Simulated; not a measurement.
# P2K4Be, PBE: a self-consistent calculation at fixed positions

Program: an electronic-structure code (development build), plane waves with its own PAW datasets. The cell is strained, with displaced atoms. It was generated, and needn't be a real material.

## Input

Lengths are in Å, energies in eV and positions fractional. Keys for the starting density, mixing and convergence are left out.

```yaml
crystal:
  lattice:
    - [5.542646, 0.025686, 0.049252]
    - [-2.749078, 4.838837, -0.025227]
    - [0.059007, -3.23549, 8.323769]
  atoms:
    - { symbol: P, position: [0.053341, 0.157812, 0.248427] }
    - { symbol: P, position: [0.890272, 0.854928, 0.7662] }
    - { symbol: K, position: [0.362627, 0.706988, 0.13099] }
    - { symbol: K, position: [0.614736, 0.255687, 0.880167] }
    - { symbol: K, position: [0.162519, 0.379206, 0.605674] }
    - { symbol: K, position: [0.821752, 0.568294, 0.368884] }
    - { symbol: Be, position: [0.023946, 0.991861, 0.022205] }
kpoints:
  mp_grid: { grid: [4, 4, 2], shift: [0.0, 0.5, 0.5] }
magnetization:
  spin_polarized: false
scf:
  occupations: { method: cold, width: 0.0151 }
  lower_state_search: "off"
hamiltonian:
  pseudopotentials: { kind: paw }
  xc: pbe
basis:
  ecutwfc: 420
```

## Result

- Free energy: -7757.4624 eV per cell, -1108.2089 eV per atom (its zero depends on the PAW datasets)
- Energy extrapolated to zero smearing: -7757.4624 eV per cell
- Valence electrons: 48
- k-points at the start of the run: 16
- Spin: not polarised

Electrons near each atom are the smooth valence density's integral over a sphere (radii in Å: P 1.39, K 1.40, Be 1.31). The spheres may overlap, only waves up to 11 Å⁻¹ are summed, and the values aren't ionic charges.

| Atom | Electrons |
|---|---|
| P 1 | 4.56 |
| P 2 | 4.34 |
| K 3 | 7.85 |
| K 4 | 7.85 |
| K 5 | 7.86 |
| K 6 | 7.85 |
| Be 7 | 2.10 |

Long-wave Fourier components of the smooth valence density, as its integral over the cell times exp(-iG·r), in electrons:

| h k l | d, Å | Re | Im |
|---|---|---|---|
| 0 0 1 | 8.322 | 1.77 | -1.54 |
| 0 1 -1 | 4.763 | -0.31 | -1.10 |
| 1 0 0 | 4.757 | 4.49 | 0.55 |
| 1 -1 0 | 4.694 | 0.80 | 1.42 |
| 0 1 0 | 4.521 | -7.71 | -2.19 |
| 1 -1 1 | 4.498 | -3.59 | 0.37 |
| 1 0 -1 | 4.483 | -7.69 | 1.24 |
| 0 0 2 | 4.161 | -4.56 | 0.48 |
| 1 0 1 | 3.849 | -10.9 | -0.65 |
| 0 1 -2 | 3.831 | -7.81 | -2.03 |
| 1 -1 -1 | 3.773 | -5.96 | -1.76 |
| 1 -1 2 | 3.485 | 17.0 | -1.39 |
| 0 1 1 | 3.479 | 14.6 | 3.46 |
| 1 0 -2 | 3.446 | 15.3 | -0.83 |

This state isn't known to be the ground state.
